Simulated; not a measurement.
# Se4TiZr, a composed functional: a self-consistent calculation at fixed positions

Program: an electronic-structure code (development build), plane waves with its own PAW datasets. The cell is a slab in vacuum. It was generated, and needn't be a real material.

## Input

Lengths are in Å, energies in eV and positions fractional. Keys for the starting density, mixing and convergence are left out.

```yaml
crystal:
  lattice:
    - [7.057365, 0.0, 0.0]
    - [-0.300902, -5.729516, 0.0]
    - [0.0, 0.0, 19.42443138]
  atoms:
    - { symbol: Se, position: [0.724322, 0.258628, 0.43759325] }
    - { symbol: Se, position: [0.479248, 0.782684, 0.50079751] }
    - { symbol: Ti, position: [0.211964, 0.983127, 0.5577673] }
    - { symbol: Se, position: [0.216207, 0.270461, 0.44075806] }
    - { symbol: Se, position: [0.945873, 0.753083, 0.49503883] }
    - { symbol: Zr, position: [0.697318, 0.032408, 0.56240675] }
kpoints:
  mp_grid: { grid: [3, 3, 1], shift: [0.0, 0.0, 0.0] }
magnetization:
  spin_polarized: false
scf:
  occupations: { method: fermi_dirac, width: 0.012 }
  lower_state_search: "off"
hamiltonian:
  pseudopotentials: { kind: paw }
  xc: { exchange: r2scan, correlation: pbe }
efield:
  axis: 3
  dipole_correction: true
basis:
  ecutwfc: 500
```

## Result

- Free energy: -28606.2518 eV per cell, -4767.7086 eV per atom (its zero depends on the PAW datasets)
- Energy extrapolated to zero smearing: -28606.2490 eV per cell
- Valence electrons: 88
- k-points at the start of the run: 5
- Spin: not polarised

Electrons near each atom are the smooth valence density's integral over a sphere (radii in Å: Se 1.40, Ti 1.40, Zr 1.40). The spheres may overlap, only waves up to 11 Å⁻¹ are summed, and the values aren't ionic charges.

| Atom | Electrons |
|---|---|
| Se 1 | 14.72 |
| Se 2 | 15.10 |
| Ti 3 | 10.55 |
| Se 4 | 14.65 |
| Se 5 | 14.87 |
| Zr 6 | 9.96 |

Long-wave Fourier components of the smooth valence density, as its integral over the cell times exp(-iG·r), in electrons:

| h k l | d, Å | Re | Im |
|---|---|---|---|
| 0 0 1 | 19.424 | -83.0 | -3.76 |
| 0 0 2 | 9.712 | 69.2 | 7.05 |
| 1 0 0 | 7.048 | -0.78 | 2.36 |
| 1 0 1 | 6.625 | 1.22 | -3.24 |
| 1 0 -1 | 6.625 | 0.18 | -1.04 |
| 0 0 3 | 6.475 | -50.1 | -9.31 |
| 0 1 0 | 5.729 | 19.8 | -0.84 |
| 1 0 2 | 5.704 | -1.54 | 3.60 |
| 1 0 -2 | 5.704 | 0.51 | -0.40 |
| 0 1 1 | 5.495 | -28.2 | 6.54 |
| 0 1 -1 | 5.495 | -8.47 | -9.01 |
| 0 1 2 | 4.935 | 32.3 | -6.98 |
| 0 1 -2 | 4.935 | -3.25 | 20.8 |
| 0 0 4 | 4.856 | 29.9 | 10.1 |

This state isn't known to be the ground state.
